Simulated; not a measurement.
# O6NiMoSr2, r2SCAN: a self-consistent calculation at fixed positions

Program: an electronic-structure code (development build), plane waves with its own PAW datasets. The cell is strained, with displaced atoms. It was generated, and needn't be a real material.

## Input

Lengths are in Å, energies in eV and positions fractional. Keys for the starting density, mixing and convergence are left out.

```yaml
crystal:
  lattice:
    - [0.004592, 5.422953, 0.048058]
    - [5.483275, 0.004592, 0.002873]
    - [2.74189, 2.679585, -3.813879]
  atoms:
    - { symbol: O, position: [0.247789, 0.249292, 0.506433] }
    - { symbol: O, position: [0.76052, 0.767269, 0.473965] }
    - { symbol: Ni, position: [0.502321, 0.504892, 0.002392] }
    - { symbol: Mo, position: [0.011836, 0.011765, 0.989629] }
    - { symbol: Sr, position: [0.750788, 0.251136, 0.502135] }
    - { symbol: Sr, position: [0.22994, 0.736917, 0.520493] }
    - { symbol: O, position: [0.214781, 0.272401, 0.003703] }
    - { symbol: O, position: [0.268781, 0.775072, 0.009438] }
    - { symbol: O, position: [0.77743, 0.735723, 0.001822] }
    - { symbol: O, position: [0.732268, 0.227409, 0.988812] }
kpoints:
  mp_grid: { grid: [4, 4, 5], shift: [0.5, 0.0, 0.5] }
magnetization:
  spin_polarized: false
scf:
  occupations: { method: fermi_dirac }
  lower_state_search: "off"
hamiltonian:
  pseudopotentials: { kind: paw }
  xc: r2scan
basis:
  ecutwfc: 500
```

## Result

- Free energy: -21342.6425 eV per cell, -2134.2643 eV per atom (its zero depends on the PAW datasets)
- Energy extrapolated to zero smearing: -21342.5784 eV per cell
- Valence electrons: 88
- k-points at the start of the run: 40
- Spin: not polarised

Electrons near each atom are the smooth valence density's integral over a sphere (radii in Å: O 0.95, Ni 1.38, Mo 1.40, Sr 1.40). The spheres may overlap, only waves up to 11 Å⁻¹ are summed, and the values aren't ionic charges.

| Atom | Electrons |
|---|---|
| O 1 | 5.82 |
| O 2 | 5.81 |
| Ni 3 | 18.29 |
| Mo 4 | 14.13 |
| Sr 5 | 8.07 |
| Sr 6 | 8.08 |
| O 7 | 5.81 |
| O 8 | 5.80 |
| O 9 | 5.79 |
| O 10 | 5.79 |

Long-wave Fourier components of the smooth valence density, as its integral over the cell times exp(-iG·r), in electrons:

| h k l | d, Å | Re | Im |
|---|---|---|---|
| 1 0 0 | 4.467 | -3.24 | -0.37 |
| 0 1 0 | 4.464 | -5.03 | -0.27 |
| 0 1 1 | 4.460 | -4.07 | 0.68 |
| 1 0 1 | 4.393 | -4.74 | 0.42 |
| 1 1 1 | 3.859 | 21.8 | -2.03 |
| 1 -1 0 | 3.852 | 21.8 | 0.66 |
| 0 0 1 | 3.839 | 22.5 | 0.48 |
| 0 2 1 | 2.742 | 20.2 | -1.24 |
| 1 1 0 | 2.740 | 19.1 | -0.21 |
| 1 -1 -1 | 2.736 | 19.0 | 1.58 |
| 2 0 1 | 2.711 | 20.2 | -0.89 |
| 1 1 2 | 2.704 | 18.6 | -1.52 |
| 1 -1 1 | 2.703 | 18.8 | -0.50 |
| 1 2 1 | 2.339 | -1.56 | 0.13 |

This state isn't known to be the ground state.
